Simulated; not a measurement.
# HoB6, r2SCAN: a self-consistent calculation at fixed positions

Program: an electronic-structure code (development build), plane waves with its own PAW datasets. The cell is a known structure type with other elements put in, at an estimated volume. It was generated, and needn't be a real material.

## Input

Lengths are in Å, energies in eV and positions fractional. Keys for the starting density, mixing and convergence are left out.

```yaml
crystal:
  lattice:
    - [4.00988999, 0.0, 0.0]
    - [0.0, 4.00988999, 0.0]
    - [0.0, 0.0, 4.00988999]
  atoms:
    - { symbol: Ho, position: [0.0, 0.0, 0.0] }
    - { symbol: B, position: [0.19853, 0.5, 0.5] }
    - { symbol: B, position: [0.5, 0.19853, 0.5] }
    - { symbol: B, position: [0.80147, 0.5, 0.5] }
    - { symbol: B, position: [0.5, 0.80147, 0.5] }
    - { symbol: B, position: [0.5, 0.5, 0.19853] }
    - { symbol: B, position: [0.5, 0.5, 0.80147] }
kpoints:
  mp_grid: { grid: [5, 5, 5], shift: [0.5, 0.5, 0.5] }
magnetization:
  spin_polarized: false
scf:
  occupations: { method: gaussian, width: 0.0111 }
  lower_state_search: standard
hamiltonian:
  pseudopotentials: { kind: paw }
  xc: r2scan
basis:
  ecutwfc: 500
```

## Result

- Free energy: -12270.4834 eV per cell, -1752.9262 eV per atom (its zero depends on the PAW datasets)
- Energy extrapolated to zero smearing: -12270.4820 eV per cell
- Valence electrons: 39
- k-points at the start of the run: 63 (the crystal's symmetry wasn't imposed)
- Spin: not polarised

Electrons near each atom are the smooth valence density's integral over a sphere (radii in Å: Ho 1.40, B 1.15). The spheres may overlap, only waves up to 11 Å⁻¹ are summed, and the values aren't ionic charges.

| Atom | Electrons |
|---|---|
| Ho 1 | 18.87 |
| B 2 | 3.85 |
| B 3 | 3.85 |
| B 4 | 3.85 |
| B 5 | 3.85 |
| B 6 | 3.85 |
| B 7 | 3.85 |

Long-wave Fourier components of the smooth valence density, as its integral over the cell times exp(-iG·r), in electrons:

| h k l | d, Å | Re | Im |
|---|---|---|---|
| 0 0 1 | 4.010 | 9.19 | 0.00 |
| 0 1 0 | 4.010 | 9.19 | 0.00 |
| 1 0 0 | 4.010 | 9.19 | 0.00 |
| 0 1 1 | 2.835 | 14.0 | 0.00 |
| 0 1 -1 | 2.835 | 14.0 | 0.00 |
| 1 0 1 | 2.835 | 14.0 | 0.00 |
| 1 0 -1 | 2.835 | 14.0 | 0.00 |
| 1 1 0 | 2.835 | 14.0 | 0.00 |
| 1 -1 0 | 2.835 | 14.0 | 0.00 |
| 1 1 1 | 2.315 | 12.8 | 0.00 |
| 1 1 -1 | 2.315 | 12.8 | 0.00 |
| 1 -1 1 | 2.315 | 12.8 | 0.00 |
| 1 -1 -1 | 2.315 | 12.8 | 0.00 |
| 0 0 2 | 2.005 | 10.8 | 0.00 |

This state isn't known to be the ground state.
